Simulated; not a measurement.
# RbScS2, a composed functional: a self-consistent calculation at fixed positions

Program: an electronic-structure code (development build), plane waves with its own PAW datasets. The cell is a known structure type with other elements put in, at an estimated volume. It was generated, and needn't be a real material.

## Input

Lengths are in Å, energies in eV and positions fractional. Keys for the starting density, mixing and convergence are left out.

```yaml
crystal:
  lattice:
    - [3.853985, 0.0, 0.0]
    - [-1.926992, 3.337652, 0.0]
    - [0.0, -2.225098, 7.322096]
  atoms:
    - { symbol: Rb, position: [0.0, 0.0, 0.0] }
    - { symbol: Sc, position: [0.5, 0.0, 0.5] }
    - { symbol: S, position: [0.23113, 0.46226, 0.69339] }
    - { symbol: S, position: [0.76887, 0.53774, 0.30661] }
kpoints:
  mp_grid: { grid: [6, 6, 3], shift: [0.0, 0.5, 0.5] }
magnetization:
  spin_polarized: false
scf:
  occupations: { method: fermi_dirac, width: 0.0263 }
  lower_state_search: "off"
hamiltonian:
  pseudopotentials: { kind: paw }
  xc: { exchange: { slater: 0.71, rpbe: 0.29 }, correlation: pbe }
basis:
  ecutwfc: 420
```

## Result

- Free energy: -7002.0304 eV per cell, -1750.5076 eV per atom (its zero depends on the PAW datasets)
- Energy extrapolated to zero smearing: -7002.0304 eV per cell
- Valence electrons: 32
- k-points at the start of the run: 33
- Spin: not polarised

Electrons near each atom are the smooth valence density's integral over a sphere (radii in Å: Rb 1.40, Sc 1.40, S 1.32). The spheres may overlap, only waves up to 11 Å⁻¹ are summed, and the values aren't ionic charges.

| Atom | Electrons |
|---|---|
| Rb 1 | 7.50 |
| Sc 2 | 9.48 |
| S 3 | 5.32 |
| S 4 | 5.32 |

Long-wave Fourier components of the smooth valence density, as its integral over the cell times exp(-iG·r), in electrons:

| h k l | d, Å | Re | Im |
|---|---|---|---|
| 0 0 1 | 7.322 | -5.79 | 0.00 |
| 0 0 2 | 3.661 | 7.00 | 0.00 |
| 1 0 0 | 3.300 | -1.29 | 0.00 |
| 1 -1 0 | 3.300 | -1.29 | 0.00 |
| 0 1 -1 | 3.300 | -1.29 | 0.00 |
| 1 0 -1 | 3.193 | 5.35 | 0.00 |
| 1 -1 1 | 3.193 | 5.35 | 0.00 |
| 0 1 0 | 3.193 | 5.35 | 0.00 |
| 1 0 1 | 2.852 | 14.1 | 0.00 |
| 1 -1 -1 | 2.852 | 14.1 | 0.00 |
| 0 1 -2 | 2.852 | 14.1 | 0.00 |
| 0 1 1 | 2.658 | 0.18 | 0.00 |
| 1 0 -2 | 2.658 | 0.18 | 0.00 |
| 1 -1 2 | 2.658 | 0.18 | 0.00 |

This state isn't known to be the ground state.
